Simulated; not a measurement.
# Tm4Se2Pt4, a composed functional: a self-consistent calculation at fixed positions

Program: an electronic-structure code (development build), plane waves with its own PAW datasets. The cell is a known structure type with other elements put in, then strained and with its atoms displaced. It was generated, and needn't be a real material.

## Input

Lengths are in Å, energies in eV and positions fractional. Keys for the starting density, mixing and convergence are left out.

```yaml
crystal:
  lattice:
    - [7.581779, 0.000546, 0.001331]
    - [0.000546, 7.575621, -0.000927]
    - [0.00062, -0.000432, 3.531366]
  atoms:
    - { symbol: Tm, position: [0.165529, 0.676909, 0.513197] }
    - { symbol: Tm, position: [0.319065, 0.176184, 0.473409] }
    - { symbol: Tm, position: [0.85671, 0.364146, 0.515116] }
    - { symbol: Tm, position: [0.687312, 0.827541, 0.474654] }
    - { symbol: Se, position: [0.009166, 0.977526, 0.988951] }
    - { symbol: Se, position: [0.482291, 0.490141, 0.005744] }
    - { symbol: Pt, position: [0.36587, 0.862792, 0.081287] }
    - { symbol: Pt, position: [0.124449, 0.33441, 0.014913] }
    - { symbol: Pt, position: [0.615606, 0.10071, 0.033741] }
    - { symbol: Pt, position: [0.890417, 0.626079, 0.987405] }
kpoints:
  mp_grid: { grid: [3, 3, 5], shift: [0.0, 0.5, 0.0] }
magnetization:
  spin_polarized: false
scf:
  occupations: { method: gaussian, width: 0.0557 }
  lower_state_search: "off"
hamiltonian:
  pseudopotentials: { kind: paw }
  xc:
    exchange: { pbe: { weight: 1.0, kappa: 1.141, mu: 0.2344 } }
    correlation: pbe
basis:
  ecutwfc: 420
```

## Result

- Free energy: -112943.4033 eV per cell, -11294.3403 eV per atom (its zero depends on the PAW datasets)
- Energy extrapolated to zero smearing: -112943.3297 eV per cell
- Valence electrons: 196
- k-points at the start of the run: 23
- Spin: not polarised

Electrons near each atom are the smooth valence density's integral over a sphere (radii in Å: Tm 1.40, Se 1.40, Pt 1.40). The spheres may overlap, only waves up to 11 Å⁻¹ are summed, and the values aren't ionic charges.

| Atom | Electrons |
|---|---|
| Tm 1 | 21.11 |
| Tm 2 | 21.16 |
| Tm 3 | 21.14 |
| Tm 4 | 21.07 |
| Se 5 | 14.98 |
| Se 6 | 14.87 |
| Pt 7 | 17.16 |
| Pt 8 | 17.26 |
| Pt 9 | 17.06 |
| Pt 10 | 17.26 |

Long-wave Fourier components of the smooth valence density, as its integral over the cell times exp(-iG·r), in electrons:

| h k l | d, Å | Re | Im |
|---|---|---|---|
| 1 0 0 | 7.582 | 8.07 | -6.37 |
| 0 1 0 | 7.576 | 0.06 | 4.28 |
| 1 1 0 | 5.359 | -28.7 | -0.62 |
| 1 -1 0 | 5.359 | -15.1 | -3.33 |
| 2 0 0 | 3.791 | -9.54 | 3.83 |
| 0 2 0 | 3.788 | -14.1 | 7.73 |
| 0 0 1 | 3.531 | 3.59 | -11.1 |
| 2 1 0 | 3.390 | 7.24 | -16.8 |
| 2 -1 0 | 3.390 | -18.5 | -7.47 |
| 1 2 0 | 3.389 | -22.6 | 18.0 |
| 1 -2 0 | 3.388 | 12.8 | 8.91 |
| 1 0 1 | 3.202 | -7.55 | 8.88 |
| 0 1 -1 | 3.201 | 3.83 | 6.58 |
| 1 0 -1 | 3.201 | 0.62 | -12.2 |

This state isn't known to be the ground state.
